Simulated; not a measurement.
# W2Se4, r2SCAN: a self-consistent calculation at fixed positions

Program: an electronic-structure code (development build), plane waves with its own PAW datasets. The cell is strained, with displaced atoms. It was generated, and needn't be a real material.

## Input

Lengths are in Å, energies in eV and positions fractional. Keys for the starting density, mixing and convergence are left out.

```yaml
crystal:
  lattice:
    - [1.586238, 2.756156, -0.017585]
    - [-1.622681, 2.777197, -0.026287]
    - [0.034302, -0.099856, 12.574807]
  atoms:
    - { symbol: W, position: [0.354745, 0.327786, 0.251901] }
    - { symbol: W, position: [0.662274, 0.683459, 0.747267] }
    - { symbol: Se, position: [0.313826, 0.328198, 0.622871] }
    - { symbol: Se, position: [0.6494, 0.67645, 0.118721] }
    - { symbol: Se, position: [0.310029, 0.333352, 0.878995] }
    - { symbol: Se, position: [0.680964, 0.655567, 0.372883] }
kpoints:
  mp_grid: { grid: [6, 6, 2], shift: [0.0, 0.5, 0.5] }
magnetization:
  spin_polarized: false
scf:
  occupations: { method: fermi_dirac }
  lower_state_search: "off"
hamiltonian:
  pseudopotentials: { kind: paw }
  xc: r2scan
basis:
  ecutwfc: 500
```

## Result

- Free energy: -42709.6852 eV per cell, -7118.2809 eV per atom (its zero depends on the PAW datasets)
- Energy extrapolated to zero smearing: -42709.6851 eV per cell
- Valence electrons: 92
- k-points at the start of the run: 36
- Spin: not polarised

Electrons near each atom are the smooth valence density's integral over a sphere (radii in Å: W 1.40, Se 1.40). The spheres may overlap, only waves up to 11 Å⁻¹ are summed, and the values aren't ionic charges.

| Atom | Electrons |
|---|---|
| W 1 | 12.87 |
| W 2 | 12.83 |
| Se 3 | 15.52 |
| Se 4 | 15.35 |
| Se 5 | 15.38 |
| Se 6 | 15.59 |

Long-wave Fourier components of the smooth valence density, as its integral over the cell times exp(-iG·r), in electrons:

| h k l | d, Å | Re | Im |
|---|---|---|---|
| 0 0 1 | 12.573 | 0.31 | -0.13 |
| 0 0 2 | 6.287 | -21.9 | -0.10 |
| 0 0 3 | 4.191 | 2.68 | 0.38 |
| 0 0 4 | 3.143 | -29.1 | -1.67 |
| 0 1 0 | 2.792 | -26.5 | -0.04 |
| 1 1 0 | 2.766 | -29.5 | -1.29 |
| 1 0 0 | 2.760 | -25.9 | -1.00 |
| 0 1 -1 | 2.732 | -12.4 | 0.09 |
| 0 1 1 | 2.718 | 13.4 | 1.53 |
| 1 1 -1 | 2.711 | 12.5 | 2.44 |
| 1 0 -1 | 2.698 | -15.7 | -2.95 |
| 1 0 1 | 2.694 | 13.4 | 1.77 |
| 1 1 1 | 2.693 | -11.7 | -3.29 |
| 0 1 -2 | 2.563 | 3.86 | 1.02 |

This state isn't known to be the ground state.
